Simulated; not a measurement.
# Se4Ge, PBE: a self-consistent calculation at fixed positions

Program: an electronic-structure code (development build), plane waves with its own PAW datasets. The cell is a known structure type with other elements put in, at an estimated volume. It was generated, and needn't be a real material.

## Input

Lengths are in Å, energies in eV and positions fractional. Keys for the starting density, mixing and convergence are left out.

```yaml
crystal:
  lattice:
    - [-3.439241, 3.439241, 3.439241]
    - [3.439241, -3.439241, 3.439241]
    - [3.439241, 3.439241, -3.439241]
  atoms:
    - { symbol: Se, position: [0.3496, 0.3496, 0.3496] }
    - { symbol: Se, position: [0.6504, 0.0, 0.0] }
    - { symbol: Se, position: [0.0, 0.0, 0.6504] }
    - { symbol: Se, position: [0.0, 0.6504, 0.0] }
    - { symbol: Ge, position: [0.0, 0.0, 0.0] }
kpoints:
  mp_grid: { grid: [4, 4, 4], shift: [0.5, 0.5, 0.5] }
magnetization:
  spin_polarized: false
scf:
  occupations: { method: gaussian, width: 0.0225 }
  lower_state_search: "off"
hamiltonian:
  pseudopotentials: { kind: paw }
  xc: pbe
basis:
  ecutwfc: 420
```

## Result

- Free energy: -26166.1409 eV per cell, -5233.2282 eV per atom (its zero depends on the PAW datasets)
- Energy extrapolated to zero smearing: -26166.1402 eV per cell
- Valence electrons: 78
- k-points at the start of the run: 6
- Spin: not polarised

Electrons near each atom are the smooth valence density's integral over a sphere (radii in Å: Se 1.40, Ge 1.40). The spheres may overlap, only waves up to 11 Å⁻¹ are summed, and the values aren't ionic charges.

| Atom | Electrons |
|---|---|
| Se 1 | 14.99 |
| Se 2 | 14.99 |
| Se 3 | 14.99 |
| Se 4 | 14.99 |
| Ge 5 | 14.48 |

Long-wave Fourier components of the smooth valence density, as its integral over the cell times exp(-iG·r), in electrons:

| h k l | d, Å | Re | Im |
|---|---|---|---|
| 0 0 1 | 4.864 | 23.0 | 0.00 |
| 0 1 0 | 4.864 | 23.0 | 0.00 |
| 0 1 -1 | 4.864 | 23.0 | 0.00 |
| 1 0 0 | 4.864 | 23.0 | 0.00 |
| 1 0 -1 | 4.864 | 23.0 | 0.00 |
| 1 -1 0 | 4.864 | 23.0 | 0.00 |
| 1 1 -1 | 3.439 | -17.0 | 0.00 |
| 1 -1 1 | 3.439 | -17.0 | 0.00 |
| 1 -1 -1 | 3.439 | -17.0 | 0.00 |
| 0 1 1 | 2.808 | 4.28 | 26.7 |
| 0 1 -2 | 2.808 | 4.28 | 26.7 |
| 0 2 -1 | 2.808 | 4.28 | -26.7 |
| 1 0 1 | 2.808 | 4.28 | 26.7 |
| 1 0 -2 | 2.808 | 4.28 | 26.7 |

This state isn't known to be the ground state.
